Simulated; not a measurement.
# Mg2Cd6, PBE: a self-consistent calculation at fixed positions

Program: an electronic-structure code (development build), plane waves with its own PAW datasets. The cell is strained, with displaced atoms. It was generated, and needn't be a real material.

## Input

Lengths are in Å, energies in eV and positions fractional. Keys for the starting density, mixing and convergence are left out.

```yaml
crystal:
  lattice:
    - [6.22948, 0.164804, 0.064384]
    - [-2.972015, 5.274317, 0.012048]
    - [0.052107, 0.041344, 5.195373]
  atoms:
    - { symbol: Mg, position: [0.362667, 0.679723, 0.26672] }
    - { symbol: Mg, position: [0.613737, 0.249494, 0.740806] }
    - { symbol: Cd, position: [0.863272, 0.657408, 0.227395] }
    - { symbol: Cd, position: [0.208969, 0.892739, 0.83247] }
    - { symbol: Cd, position: [0.311243, 0.181212, 0.258541] }
    - { symbol: Cd, position: [0.146179, 0.362258, 0.729402] }
    - { symbol: Cd, position: [0.86285, 0.206531, 0.242861] }
    - { symbol: Cd, position: [0.691505, 0.82889, 0.734619] }
kpoints:
  mp_grid: { grid: [3, 4, 4], shift: [0.5, 0.0, 0.5] }
magnetization:
  spin_polarized: false
scf:
  occupations: { method: fermi_dirac }
  lower_state_search: "off"
hamiltonian:
  pseudopotentials: { kind: paw }
  xc: pbe
basis:
  ecutwfc: 420
```

## Result

- Free energy: -53373.8982 eV per cell, -6671.7373 eV per atom (its zero depends on the PAW datasets)
- Energy extrapolated to zero smearing: -53373.8609 eV per cell
- Valence electrons: 140
- k-points at the start of the run: 24
- Spin: not polarised

Electrons near each atom are the smooth valence density's integral over a sphere (radii in Å: Mg 1.40, Cd 1.40). The spheres may overlap, only waves up to 11 Å⁻¹ are summed, and the values aren't ionic charges.

| Atom | Electrons |
|---|---|
| Mg 1 | 8.85 |
| Mg 2 | 8.97 |
| Cd 3 | 18.77 |
| Cd 4 | 18.87 |
| Cd 5 | 18.80 |
| Cd 6 | 18.75 |
| Cd 7 | 18.79 |
| Cd 8 | 18.73 |

Long-wave Fourier components of the smooth valence density, as its integral over the cell times exp(-iG·r), in electrons:

| h k l | d, Å | Re | Im |
|---|---|---|---|
| 1 0 0 | 5.507 | 12.8 | -5.10 |
| 0 1 0 | 5.351 | 9.34 | -5.92 |
| 1 -1 0 | 5.260 | 5.69 | 0.74 |
| 0 0 1 | 5.194 | 5.54 | -2.23 |
| 1 0 1 | 3.827 | 13.1 | -11.8 |
| 0 1 1 | 3.756 | -5.89 | 15.5 |
| 1 0 -1 | 3.732 | -4.40 | 3.94 |
| 1 -1 1 | 3.713 | -18.5 | -11.6 |
| 0 1 -1 | 3.699 | 16.7 | -2.41 |
| 1 -1 -1 | 3.679 | 10.1 | -10.9 |
| 1 1 0 | 3.168 | -20.1 | -6.93 |
| 2 -1 0 | 3.111 | -14.2 | 2.48 |
| 1 -2 0 | 3.026 | -11.3 | -16.2 |
| 2 0 0 | 2.753 | -36.6 | 6.92 |

This state isn't known to be the ground state.
